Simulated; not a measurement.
# Ta6Ca2C4, a composed functional: a self-consistent calculation at fixed positions

Program: an electronic-structure code (development build), plane waves with its own PAW datasets. The cell is a known structure type with other elements put in, then strained and with its atoms displaced. It was generated, and needn't be a real material.

## Input

Lengths are in Å, energies in eV and positions fractional. Keys for the starting density, mixing and convergence are left out.

```yaml
crystal:
  lattice:
    - [3.265729, -0.024141, 0.017142]
    - [-1.653771, 2.81226, 0.018502]
    - [0.106155, 0.193593, 20.66094]
  atoms:
    - { symbol: Ta, position: [0.659078, 0.347821, 0.635645] }
    - { symbol: Ta, position: [0.335776, 0.663664, 0.138005] }
    - { symbol: Ta, position: [0.692907, 0.336634, 0.862378] }
    - { symbol: Ta, position: [0.327285, 0.654406, 0.36271] }
    - { symbol: Ta, position: [0.022902, 0.0174, 0.500279] }
    - { symbol: Ta, position: [0.001116, 0.014954, 0.997745] }
    - { symbol: Ca, position: [0.971857, 0.997566, 0.755084] }
    - { symbol: Ca, position: [0.000237, 0.001451, 0.249056] }
    - { symbol: C, position: [0.313218, 0.643682, 0.566206] }
    - { symbol: C, position: [0.671076, 0.365049, 0.066532] }
    - { symbol: C, position: [0.316565, 0.643571, 0.931504] }
    - { symbol: C, position: [0.66638, 0.335428, 0.429201] }
kpoints:
  mp_grid: { grid: [6, 6, 1], shift: [0.0, 0.0, 0.5] }
magnetization:
  spin_polarized: false
scf:
  occupations: { method: fermi_dirac, width: 0.0246 }
  lower_state_search: "off"
hamiltonian:
  pseudopotentials: { kind: paw }
  xc: { exchange: { rpw86: 0.6, pbe: 0.4 }, correlation: vwn5 }
basis:
  ecutwfc: 420
```

## Result

- Free energy: -65097.7487 eV per cell, -5424.8124 eV per atom (its zero depends on the PAW datasets)
- Energy extrapolated to zero smearing: -65097.7425 eV per cell
- Valence electrons: 114
- k-points at the start of the run: 20
- Spin: not polarised

Electrons near each atom are the smooth valence density's integral over a sphere (radii in Å: Ta 1.40, Ca 1.40, C 1.06). The spheres may overlap, only waves up to 11 Å⁻¹ are summed, and the values aren't ionic charges.

| Atom | Electrons |
|---|---|
| Ta 1 | 11.07 |
| Ta 2 | 11.09 |
| Ta 3 | 11.17 |
| Ta 4 | 11.14 |
| Ta 5 | 11.14 |
| Ta 6 | 11.16 |
| Ca 7 | 8.90 |
| Ca 8 | 8.91 |
| C 9 | 3.89 |
| C 10 | 3.82 |
| C 11 | 3.88 |
| C 12 | 3.85 |

Long-wave Fourier components of the smooth valence density, as its integral over the cell times exp(-iG·r), in electrons:

| h k l | d, Å | Re | Im |
|---|---|---|---|
| 0 0 1 | 20.657 | 0.23 | 0.03 |
| 0 0 2 | 10.329 | 8.12 | 0.97 |
| 0 0 3 | 6.886 | -1.19 | 0.89 |
| 0 0 4 | 5.164 | -4.52 | -0.72 |
| 0 0 5 | 4.131 | 2.17 | 0.98 |
| 0 0 6 | 3.443 | 6.95 | 1.09 |
| 0 0 7 | 2.951 | -1.30 | 0.59 |
| 1 -1 0 | 2.839 | 7.14 | 1.46 |
| 1 -1 -1 | 2.813 | -12.1 | 1.51 |
| 1 -1 1 | 2.813 | 11.3 | 0.85 |
| 1 0 0 | 2.803 | 7.44 | 0.01 |
| 0 1 0 | 2.800 | 4.20 | -1.23 |
| 1 0 1 | 2.784 | -12.6 | 2.01 |
| 0 1 1 | 2.781 | 12.4 | 0.29 |

This state isn't known to be the ground state.
